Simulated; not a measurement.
# N4Ag4O12, PBE: a self-consistent calculation at fixed positions

Program: an electronic-structure code (development build), plane waves with its own PAW datasets. The cell is a slab in vacuum. It was generated, and needn't be a real material.

## Input

Lengths are in Å, energies in eV and positions fractional. Keys for the starting density, mixing and convergence are left out.

```yaml
crystal:
  lattice:
    - [6.10287, 0.0, 0.0]
    - [-2.05376, 4.862367, 0.0]
    - [0.0, 0.0, 19.898753]
  atoms:
    - { symbol: "N", position: [0.404034, 0.631344, 0.079685] }
    - { symbol: "N", position: [0.631389, 0.252655, 0.290051] }
    - { symbol: "N", position: [0.019626, 0.94268, 0.184148] }
    - { symbol: "N", position: [0.225672, 0.555332, 0.392668] }
    - { symbol: Ag, position: [0.026869, 0.954262, 0.032619] }
    - { symbol: Ag, position: [0.226952, 0.547596, 0.240118] }
    - { symbol: Ag, position: [0.629893, 0.245878, 0.135948] }
    - { symbol: Ag, position: [0.845096, 0.88155, 0.34726] }
    - { symbol: O, position: [0.470989, 0.731063, 0.137366] }
    - { symbol: O, position: [0.689535, 0.350624, 0.345238] }
    - { symbol: O, position: [0.379178, 0.799355, 0.034214] }
    - { symbol: O, position: [0.583398, 0.40148, 0.247136] }
    - { symbol: O, position: [0.402462, 0.398391, 0.057698] }
    - { symbol: O, position: [0.609689, 0.995251, 0.270956] }
    - { symbol: O, position: [0.973687, 0.753802, 0.142234] }
    - { symbol: O, position: [0.191635, 0.35817, 0.351497] }
    - { symbol: O, position: [0.001203, 0.179007, 0.167641] }
    - { symbol: O, position: [0.223824, 0.783283, 0.379798] }
    - { symbol: O, position: [0.876953, 0.306682, 0.02766] }
    - { symbol: O, position: [0.079516, 0.915568, 0.241063] }
kpoints:
  mp_grid: { grid: [3, 4, 1], shift: [0.5, 0.0, 0.0] }
magnetization:
  spin_polarized: false
scf:
  occupations: { method: fermi_dirac }
  lower_state_search: "off"
hamiltonian:
  pseudopotentials: { kind: paw }
  xc: pbe
basis:
  ecutwfc: 420
```

## Result

- Free energy: -38677.7876 eV per cell, -1933.8894 eV per atom (its zero depends on the PAW datasets)
- Energy extrapolated to zero smearing: -38677.5859 eV per cell
- Valence electrons: 168
- k-points at the start of the run: 7
- Spin: not polarised

Electrons near each atom are the smooth valence density's integral over a sphere (radii in Å: N 1.02, Ag 1.40, O 0.95). The spheres may overlap, only waves up to 11 Å⁻¹ are summed, and the values aren't ionic charges.

| Atom | Electrons |
|---|---|
| N 1 | 6.33 |
| N 2 | 6.52 |
| N 3 | 6.65 |
| N 4 | 5.93 |
| Ag 5 | 17.70 |
| Ag 6 | 17.82 |
| Ag 7 | 17.74 |
| Ag 8 | 17.76 |
| O 9 | 5.93 |
| O 10 | 6.03 |
| O 11 | 5.79 |
| O 12 | 5.93 |
| O 13 | 5.82 |
| O 14 | 5.74 |
| O 15 | 5.97 |
| O 16 | 5.85 |
| O 17 | 5.80 |
| O 18 | 5.91 |
| O 19 | 5.24 |
| O 20 | 6.05 |

Long-wave Fourier components of the smooth valence density, as the integral over the cell of the density times exp(-iG·r), in electrons:

| h k l | d, Å | Re | Im |
|---|---|---|---|
| 0 0 1 | 19.899 | 38.6 | -117 |
| 0 0 2 | 9.949 | -24.4 | -18.2 |
| 0 0 3 | 6.633 | 26.1 | -18.3 |
| 1 0 0 | 5.622 | 12.8 | -2.53 |
| 1 0 1 | 5.410 | 1.35 | -6.69 |
| 1 0 -1 | 5.410 | -0.08 | 1.40 |
| 0 0 4 | 4.975 | -7.38 | -26.3 |
| 1 0 2 | 4.895 | 4.84 | 6.42 |
| 1 0 -2 | 4.895 | 8.21 | -13.4 |
| 0 1 0 | 4.862 | 6.68 | 4.83 |
| 0 1 1 | 4.723 | 10.1 | -4.98 |
| 0 1 -1 | 4.723 | 6.93 | -7.72 |
| 1 -1 0 | 4.690 | 4.73 | 5.24 |
| 1 -1 1 | 4.565 | 7.65 | -5.92 |

This state isn't known to be the ground state.
